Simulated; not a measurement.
# HgSnCu2S4, r2SCAN with spin-orbit coupling: a self-consistent calculation at fixed positions

Program: an electronic-structure code (development build), plane waves with its own PAW datasets. The cell matches entry 2312276 of the Crystallography Open Database, at 0.990 times its volume per atom.

## Input

Lengths are in Å, energies in eV and positions fractional. Keys for the starting density, mixing and convergence are left out.

```yaml
crystal:
  lattice:
    - [0.0, 5.561124, 0.0]
    - [5.561124, 0.0, 0.0]
    - [2.780562, 2.780562, -5.411825]
  atoms:
    - { symbol: Hg, position: [0.0, 0.0, 0.0] }
    - { symbol: Sn, position: [0.5, 0.5, 0.0] }
    - { symbol: Cu, position: [0.25, 0.75, 0.5], spin: 1, spin_axis: [0.41565, 0.41565, -0.80899] }
    - { symbol: Cu, position: [0.75, 0.25, 0.5], spin: 1, spin_axis: [0.41565, 0.41565, -0.80899] }
    - { symbol: S, position: [0.60342, 0.60342, 0.27356] }
    - { symbol: S, position: [0.39658, 0.87698, 0.72644] }
    - { symbol: S, position: [0.12302, 0.12302, 0.27356] }
    - { symbol: S, position: [0.87698, 0.39658, 0.72644] }
kpoints:
  mp_grid: { grid: [4, 4, 4], shift: [0.0, 0.0, 0.5] }
magnetization:
  noncollinear: true
  spin_orbit: true
scf:
  occupations: { method: fermi_dirac }
hamiltonian:
  pseudopotentials: { kind: paw_fr }
  xc: r2scan
basis:
  ecutwfc: 500
```

## Result

- Free energy: -36715.5666 eV per cell, -4589.4458 eV per atom (its zero depends on the PAW datasets)
- Energy extrapolated to zero smearing: -36715.5650 eV per cell
- Valence electrons: 96
- k-points at the start of the run: 32
- Spin: spinor wavefunctions, with every site's spin moment under 0.01 μB

Electrons near each atom are the smooth valence density's integral over a sphere (radii in Å: Hg 1.40, Sn 1.40, Cu 1.40, S 1.32). The spheres may overlap, only waves up to 11 Å⁻¹ are summed, and the values aren't ionic charges.

| Atom | Electrons |
|---|---|
| Hg 1 | 18.61 |
| Sn 2 | 12.36 |
| Cu 3 | 18.72 |
| Cu 4 | 18.72 |
| S 5 | 5.46 |
| S 6 | 5.46 |
| S 7 | 5.46 |
| S 8 | 5.46 |

Long-wave Fourier components of the smooth valence density, as its integral over the cell times exp(-iG·r), in electrons:

| h k l | d, Å | Re | Im |
|---|---|---|---|
| 0 0 1 | 5.412 | -9.04 | 0.00 |
| 0 1 0 | 4.946 | 4.83 | 0.00 |
| 0 1 1 | 4.946 | 4.83 | 0.00 |
| 1 0 0 | 4.946 | 4.83 | 0.00 |
| 1 0 1 | 4.946 | 4.83 | 0.00 |
| 1 1 1 | 3.932 | -7.54 | 0.00 |
| 1 -1 0 | 3.932 | -7.54 | 0.00 |
| 1 1 0 | 3.181 | 51.5 | -11.4 |
| 1 1 2 | 3.181 | 51.5 | 11.4 |
| 1 -1 1 | 3.181 | 51.5 | -11.4 |
| 1 -1 -1 | 3.181 | 51.5 | 11.4 |
| 0 1 2 | 3.027 | 5.05 | 0.00 |
| 0 1 -1 | 3.027 | 5.05 | 0.00 |
| 1 0 2 | 3.027 | 5.05 | 0.00 |

This state isn't known to be the ground state.
